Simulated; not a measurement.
# NbMn3, a composed functional: a self-consistent calculation at fixed positions

Program: an electronic-structure code (development build), plane waves with its own PAW datasets. The cell is a known structure type with other elements put in, at an estimated volume. It was generated, and needn't be a real material.

## Input

Lengths are in Å, energies in eV and positions fractional. Keys for the starting density, mixing and convergence are left out.

```yaml
crystal:
  lattice:
    - [0.0, 3.764354, 0.0]
    - [3.764354, 0.0, 0.0]
    - [1.882177, 1.882177, -3.871351]
  atoms:
    - { symbol: Nb, position: [0.0, 0.0, 0.0], spin: 1.0 }
    - { symbol: Mn, position: [0.75, 0.25, 0.5], spin: 4.5 }
    - { symbol: Mn, position: [0.25, 0.75, 0.5], spin: 4.5 }
    - { symbol: Mn, position: [0.5, 0.5, 0.0], spin: 4.5 }
kpoints:
  mp_grid: { grid: [5, 5, 5], shift: [0, 0, 0] }
magnetization:
  spin_polarized: true
scf:
  occupations: { method: fermi_dirac }
hamiltonian:
  pseudopotentials: { kind: paw }
  xc:
    exchange: pbe
    correlation: pbe
    exx: { coeff: 0.319, omega: 0.311 }
basis:
  ecutwfc: 420
```

## Result

- Free energy: -16247.0807 eV per cell, -4061.7702 eV per atom (its zero depends on the PAW datasets)
- Energy extrapolated to zero smearing: -16247.0443 eV per cell
- Valence electrons: 58
- k-points at the start of the run: 18
- Spin: collinear
- Total spin moment of the cell: about 10.3 μB

Electrons near each atom are the smooth valence density's integral over a sphere (radii in Å: Nb 1.40, Mn 1.40). The spheres may overlap, only waves up to 11 Å⁻¹ are summed, and the values aren't ionic charges. The spin moments are the program's own, from other spheres that don't overlap.

| Atom | Electrons | Spin moment, μB |
|---|---|---|
| Nb 1 | 11.67 | -1.07 |
| Mn 2 | 14.69 | 3.84 |
| Mn 3 | 14.69 | 3.84 |
| Mn 4 | 14.71 | 3.84 |

Long-wave Fourier components of the smooth valence density, as its integral over the cell times exp(-iG·r), in electrons:

| h k l | d, Å | Re | Im |
|---|---|---|---|
| 0 0 1 | 3.871 | -3.18 | 0.00 |
| 0 1 0 | 3.385 | -3.42 | 0.00 |
| 1 0 0 | 3.385 | -3.42 | 0.00 |
| 0 1 1 | 3.385 | -3.42 | 0.00 |
| 1 0 1 | 3.385 | -3.42 | 0.00 |
| 1 1 1 | 2.662 | -3.78 | 0.00 |
| 1 -1 0 | 2.662 | -3.78 | 0.00 |
| 1 1 0 | 2.193 | 28.8 | 0.00 |
| 1 1 2 | 2.193 | 28.8 | 0.00 |
| 1 -1 1 | 2.193 | 28.8 | 0.00 |
| 1 -1 -1 | 2.193 | 28.8 | 0.00 |
| 0 1 -1 | 2.129 | -3.84 | 0.00 |
| 1 0 -1 | 2.129 | -3.84 | 0.00 |
| 0 1 2 | 2.129 | -3.84 | 0.00 |

This state isn't known to be the ground state.
